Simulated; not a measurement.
# Ru3Zr3Si3, PBE: a self-consistent calculation at fixed positions

Program: an electronic-structure code (development build), plane waves with its own PAW datasets. The cell is strained, with displaced atoms. It was generated, and needn't be a real material.

## Input

Lengths are in Å, energies in eV and positions fractional. Keys for the starting density, mixing and convergence are left out.

```yaml
crystal:
  lattice:
    - [3.35032, 5.903927, 0.003251]
    - [-3.432472, 5.951358, 0.008216]
    - [-0.002727, 0.003637, 3.74584]
  atoms:
    - { symbol: Ru, position: [0.235274, 0.751817, 0.01764] }
    - { symbol: Ru, position: [0.749488, 0.983269, 0.996846] }
    - { symbol: Ru, position: [0.013306, 0.247466, 0.007381] }
    - { symbol: Zr, position: [0.573495, 0.41969, 0.473635] }
    - { symbol: Zr, position: [0.409421, 0.031039, 0.461683] }
    - { symbol: Zr, position: [0.004902, 0.573175, 0.505782] }
    - { symbol: Si, position: [0.993508, 0.002357, 0.522455] }
    - { symbol: Si, position: [0.338734, 0.331124, 0.020691] }
    - { symbol: Si, position: [0.670197, 0.662527, 0.010306] }
kpoints:
  mp_grid: { grid: [3, 3, 5], shift: [0.0, 0.5, 0.5] }
magnetization:
  spin_polarized: false
scf:
  occupations: { method: gaussian, width: 0.0166 }
  lower_state_search: "off"
hamiltonian:
  pseudopotentials: { kind: paw }
  xc: pbe
basis:
  ecutwfc: 420
```

## Result

- Free energy: -32102.4759 eV per cell, -3566.9418 eV per atom (its zero depends on the PAW datasets)
- Energy extrapolated to zero smearing: -32102.4750 eV per cell
- Valence electrons: 96
- k-points at the start of the run: 23
- Spin: not polarised

Electrons near each atom are the smooth valence density's integral over a sphere (radii in Å: Ru 1.40, Zr 1.40, Si 1.40). The spheres may overlap, only waves up to 11 Å⁻¹ are summed, and the values aren't ionic charges.

| Atom | Electrons |
|---|---|
| Ru 1 | 15.20 |
| Ru 2 | 15.25 |
| Ru 3 | 15.22 |
| Zr 4 | 10.05 |
| Zr 5 | 10.12 |
| Zr 6 | 10.07 |
| Si 7 | 3.73 |
| Si 8 | 3.90 |
| Si 9 | 3.64 |

Long-wave Fourier components of the smooth valence density, as its integral over the cell times exp(-iG·r), in electrons:

| h k l | d, Å | Re | Im |
|---|---|---|---|
| 1 1 0 | 5.927 | 3.51 | 2.65 |
| 0 1 0 | 5.923 | 6.47 | -0.92 |
| 1 0 0 | 5.852 | 7.86 | -2.14 |
| 0 0 1 | 3.746 | 14.3 | -4.45 |
| 1 2 0 | 3.435 | -17.9 | 11.7 |
| 2 1 0 | 3.394 | -14.0 | -10.9 |
| 1 -1 0 | 3.391 | -11.2 | 7.12 |
| 1 1 1 | 3.169 | 9.67 | -0.87 |
| 0 1 1 | 3.169 | 12.6 | 2.15 |
| 1 1 -1 | 3.164 | 11.9 | 0.40 |
| 0 1 -1 | 3.163 | 13.2 | 2.67 |
| 1 0 -1 | 3.155 | 14.6 | -2.22 |
| 1 0 1 | 3.154 | 11.0 | 2.16 |
| 2 2 0 | 2.964 | 3.77 | 0.45 |

This state isn't known to be the ground state.
